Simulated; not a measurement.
# F8Na2Br2, r2SCAN: a self-consistent calculation at fixed positions

Program: an electronic-structure code (development build), plane waves with its own PAW datasets. The cell is a known structure type with other elements put in, at an estimated volume. It was generated, and needn't be a real material.

## Input

Lengths are in Å, energies in eV and positions fractional. Keys for the starting density, mixing and convergence are left out.

```yaml
crystal:
  lattice:
    - [3.789971, 3.490946, 0.0]
    - [3.789971, -3.490946, 0.0]
    - [0.0, 0.0, -7.540357]
  atoms:
    - { symbol: F, position: [0.2989, 0.7011, 0.9133] }
    - { symbol: F, position: [0.7011, 0.2989, 0.4133] }
    - { symbol: F, position: [0.7011, 0.2989, 0.0867] }
    - { symbol: F, position: [0.2989, 0.7011, 0.5867] }
    - { symbol: Na, position: [0.6637, 0.3363, 0.75] }
    - { symbol: Na, position: [0.3363, 0.6637, 0.25] }
    - { symbol: F, position: [0.2022, 0.1254, 0.75] }
    - { symbol: F, position: [0.7978, 0.8746, 0.25] }
    - { symbol: F, position: [0.1254, 0.2022, 0.25] }
    - { symbol: F, position: [0.8746, 0.7978, 0.75] }
    - { symbol: Br, position: [0.1683, 0.8317, 0.75] }
    - { symbol: Br, position: [0.8317, 0.1683, 0.25] }
kpoints:
  mp_grid: { grid: [4, 4, 3], shift: [0.5, 0.5, 0.5] }
magnetization:
  spin_polarized: false
scf:
  occupations: { method: fermi_dirac, width: 0.0539 }
  lower_state_search: "off"
hamiltonian:
  pseudopotentials: { kind: paw }
  xc: r2scan
basis:
  ecutwfc: 500
```

## Result

- Free energy: -14998.0972 eV per cell, -1249.8414 eV per atom (its zero depends on the PAW datasets)
- Energy extrapolated to zero smearing: -14998.0599 eV per cell
- Valence electrons: 88
- k-points at the start of the run: 12
- Spin: not polarised

Electrons near each atom are the smooth valence density's integral over a sphere (radii in Å: F 0.96, Na 1.40, Br 1.40). The spheres may overlap, only waves up to 11 Å⁻¹ are summed, and the values aren't ionic charges.

| Atom | Electrons |
|---|---|
| F 1 | 7.00 |
| F 2 | 7.00 |
| F 3 | 7.00 |
| F 4 | 7.00 |
| Na 5 | 8.18 |
| Na 6 | 8.18 |
| F 7 | 6.99 |
| F 8 | 6.99 |
| F 9 | 6.99 |
| F 10 | 6.99 |
| Br 11 | 12.43 |
| Br 12 | 12.43 |

Long-wave Fourier components of the smooth valence density, as its integral over the cell times exp(-iG·r), in electrons:

| h k l | d, Å | Re | Im |
|---|---|---|---|
| 0 1 0 | 5.135 | 1.72 | 0.00 |
| 1 0 0 | 5.135 | 1.72 | 0.00 |
| 0 1 1 | 4.245 | -9.53 | 0.00 |
| 0 1 -1 | 4.245 | 9.53 | 0.00 |
| 1 0 1 | 4.245 | 9.53 | 0.00 |
| 1 0 -1 | 4.245 | -9.53 | 0.00 |
| 1 1 0 | 3.790 | 34.1 | 0.00 |
| 0 0 2 | 3.770 | -34.1 | 0.00 |
| 1 -1 0 | 3.491 | -8.15 | 0.00 |
| 1 -1 1 | 3.168 | 20.4 | 0.00 |
| 1 -1 -1 | 3.168 | -20.4 | 0.00 |
| 0 1 2 | 3.039 | -9.61 | 0.00 |
| 0 1 -2 | 3.039 | -9.61 | 0.00 |
| 1 0 2 | 3.039 | -9.61 | 0.00 |

This state isn't known to be the ground state.
